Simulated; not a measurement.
# CrF6K2Na, PBE +U: a self-consistent calculation at fixed positions

Program: an electronic-structure code (development build), plane waves with its own PAW datasets. The cell is strained, with displaced atoms. It was generated, and needn't be a real material.

## Input

Lengths are in Å, energies in eV and positions fractional. Keys for the starting density, mixing and convergence are left out.

```yaml
crystal:
  lattice:
    - [0.191225, 4.079485, 4.167939]
    - [4.228241, 0.0954, 4.263764]
    - [4.204799, 4.151867, 0.118842]
  atoms:
    - { symbol: Cr, position: [0.010422, 0.056024, 0.963698] }
    - { symbol: F, position: [0.752377, 0.250795, 0.218671] }
    - { symbol: F, position: [0.199185, 0.81947, 0.219874] }
    - { symbol: F, position: [0.233496, 0.741257, 0.788174] }
    - { symbol: F, position: [0.821871, 0.220626, 0.742436] }
    - { symbol: F, position: [0.280634, 0.248826, 0.731195] }
    - { symbol: F, position: [0.777617, 0.7241, 0.26641] }
    - { symbol: K, position: [0.257849, 0.259044, 0.211333] }
    - { symbol: K, position: [0.757024, 0.742001, 0.760864] }
    - { symbol: Na, position: [0.484217, 0.480414, 0.501023] }
kpoints:
  mp_grid: { grid: [4, 4, 4], shift: [0.0, 0.5, 0.5] }
magnetization:
  spin_polarized: true
scf:
  occupations: { method: fermi_dirac }
hamiltonian:
  pseudopotentials: { kind: paw }
  xc: pbe
  hubbard:
    projectors: all-electron-ortho-atomic
    sites: [{ species: Cr, l: d, u_eff: 2.6 }]
    double_counting: amf
basis:
  ecutwfc: 420
```

## Result

- Free energy: -12800.3124 eV per cell, -1280.0312 eV per atom (its zero depends on the PAW datasets)
- Energy extrapolated to zero smearing: -12800.3124 eV per cell
- Valence electrons: 83
- k-points at the start of the run: 32
- Spin: collinear
- Total spin moment of the cell: about 3.0 μB

Electrons near each atom are the smooth valence density's integral over a sphere (radii in Å: Cr 1.40, F 0.96, K 1.40, Na 1.40). The spheres may overlap, only waves up to 11 Å⁻¹ are summed, and the values aren't ionic charges. The spin moments are the program's own, from other spheres that don't overlap.

| Atom | Electrons | Spin moment, μB |
|---|---|---|
| Cr 1 | 14.71 | 2.03 |
| F 2 | 6.75 | 0.05 |
| F 3 | 6.76 | 0.05 |
| F 4 | 6.70 | 0.02 |
| F 5 | 6.82 | 0.09 |
| F 6 | 6.77 | 0.03 |
| F 7 | 6.68 | 0.01 |
| K 8 | 7.84 | 0.00 |
| K 9 | 7.83 | 0.00 |
| Na 10 | 9.01 | 0.00 |

Eigenvalues of the Hubbard occupation matrices (spin up; spin down):

- Cr 1 3d: 0.19 0.25 0.98 0.98 0.98; 0.10 0.13 0.14 0.20 0.26

Long-wave Fourier components of the smooth valence density, as its integral over the cell times exp(-iG·r), in electrons:

| h k l | d, Å | Re | Im |
|---|---|---|---|
| 1 1 1 | 4.906 | 6.20 | -3.84 |
| 0 1 0 | 4.755 | 4.80 | -5.26 |
| 0 0 1 | 4.724 | 7.74 | 2.74 |
| 1 0 0 | 4.612 | 9.05 | -1.76 |
| 1 1 0 | 4.152 | 16.7 | -2.45 |
| 0 1 1 | 4.114 | 17.8 | -0.53 |
| 1 0 1 | 4.065 | 19.0 | -0.60 |
| 1 2 1 | 3.001 | 12.9 | -5.15 |
| 1 1 2 | 2.953 | 15.0 | 1.27 |
| 2 1 1 | 2.911 | 15.9 | 4.91 |
| 0 1 -1 | 2.899 | 13.7 | -2.89 |
| 1 0 -1 | 2.850 | 13.7 | -3.73 |
| 1 -1 0 | 2.835 | 16.0 | -1.60 |
| 1 2 2 | 2.546 | 0.22 | -4.51 |

This state isn't known to be the ground state.
